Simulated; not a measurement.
# S2Tl3CaO6, a composed functional: a self-consistent calculation at fixed positions

Program: an electronic-structure code (development build), plane waves with its own PAW datasets. The cell is a known structure type with other elements put in, then strained and with its atoms displaced. It was generated, and needn't be a real material.

## Input

Lengths are in Å, energies in eV and positions fractional. Keys for the starting density, mixing and convergence are left out.

```yaml
crystal:
  lattice:
    - [2.95534, 5.134022, 0.016758]
    - [-2.936311, 5.123036, 0.049605]
    - [-0.041416, 0.04831, 7.432249]
  atoms:
    - { symbol: S, position: [0.33939, 0.351921, 0.209864] }
    - { symbol: S, position: [0.662126, 0.672399, 0.788113] }
    - { symbol: Tl, position: [0.31931, 0.33044, 0.611872] }
    - { symbol: Tl, position: [0.623851, 0.706193, 0.375917] }
    - { symbol: Ca, position: [0.017419, 0.03229, 0.511416] }
    - { symbol: O, position: [0.170643, 0.199962, 0.291686] }
    - { symbol: O, position: [0.613119, 0.235813, 0.273995] }
    - { symbol: O, position: [0.176636, 0.613403, 0.276839] }
    - { symbol: O, position: [0.399274, 0.796466, 0.696677] }
    - { symbol: O, position: [0.779227, 0.806425, 0.71254] }
    - { symbol: O, position: [0.804357, 0.414234, 0.738113] }
    - { symbol: Tl, position: [0.030204, 0.96662, 0.001596] }
kpoints:
  mp_grid: { grid: [4, 4, 3], shift: [0.0, 0.5, 0.0] }
magnetization:
  spin_polarized: false
scf:
  occupations: { method: fermi_dirac }
  lower_state_search: "off"
hamiltonian:
  pseudopotentials: { kind: paw }
  xc: { exchange: r2scan, correlation: pbesol }
total_charge: 1
basis:
  ecutwfc: 500
```

## Result

- Free energy: -41486.2106 eV per cell, -3457.1842 eV per atom (its zero depends on the PAW datasets)
- Energy extrapolated to zero smearing: -41486.2106 eV per cell
- Valence electrons: 96
- k-points at the start of the run: 24
- Spin: not polarised

Electrons near each atom are the smooth valence density's integral over a sphere (radii in Å: S 1.32, Tl 1.40, Ca 1.40, O 0.95). The spheres may overlap, only waves up to 11 Å⁻¹ are summed, and the values aren't ionic charges.

| Atom | Electrons |
|---|---|
| S 1 | 8.08 |
| S 2 | 9.77 |
| Tl 3 | 11.14 |
| Tl 4 | 11.16 |
| Ca 5 | 8.29 |
| O 6 | 5.69 |
| O 7 | 5.93 |
| O 8 | 6.01 |
| O 9 | 5.97 |
| O 10 | 6.10 |
| O 11 | 6.13 |
| Tl 12 | 11.09 |

Long-wave Fourier components of the smooth valence density, as its integral over the cell times exp(-iG·r), in electrons:

| h k l | d, Å | Re | Im |
|---|---|---|---|
| 0 0 1 | 7.431 | -18.4 | -0.27 |
| 1 1 0 | 5.128 | 1.73 | -4.70 |
| 1 0 0 | 5.117 | 0.84 | -3.59 |
| 0 1 0 | 5.100 | 2.01 | 2.34 |
| 1 1 1 | 4.247 | 18.3 | 0.43 |
| 0 1 1 | 4.237 | -2.14 | 2.46 |
| 1 0 -1 | 4.221 | 17.9 | 1.39 |
| 1 0 1 | 4.208 | 0.37 | 2.09 |
| 1 1 -1 | 4.195 | 0.86 | 6.35 |
| 0 1 -1 | 4.174 | 13.7 | 1.75 |
| 0 0 2 | 3.716 | -16.3 | -1.49 |
| 1 1 2 | 3.028 | 24.3 | 0.00 |
| 0 1 2 | 3.026 | 8.59 | -1.01 |
| 1 0 -2 | 3.011 | 23.8 | -4.07 |

This state isn't known to be the ground state.
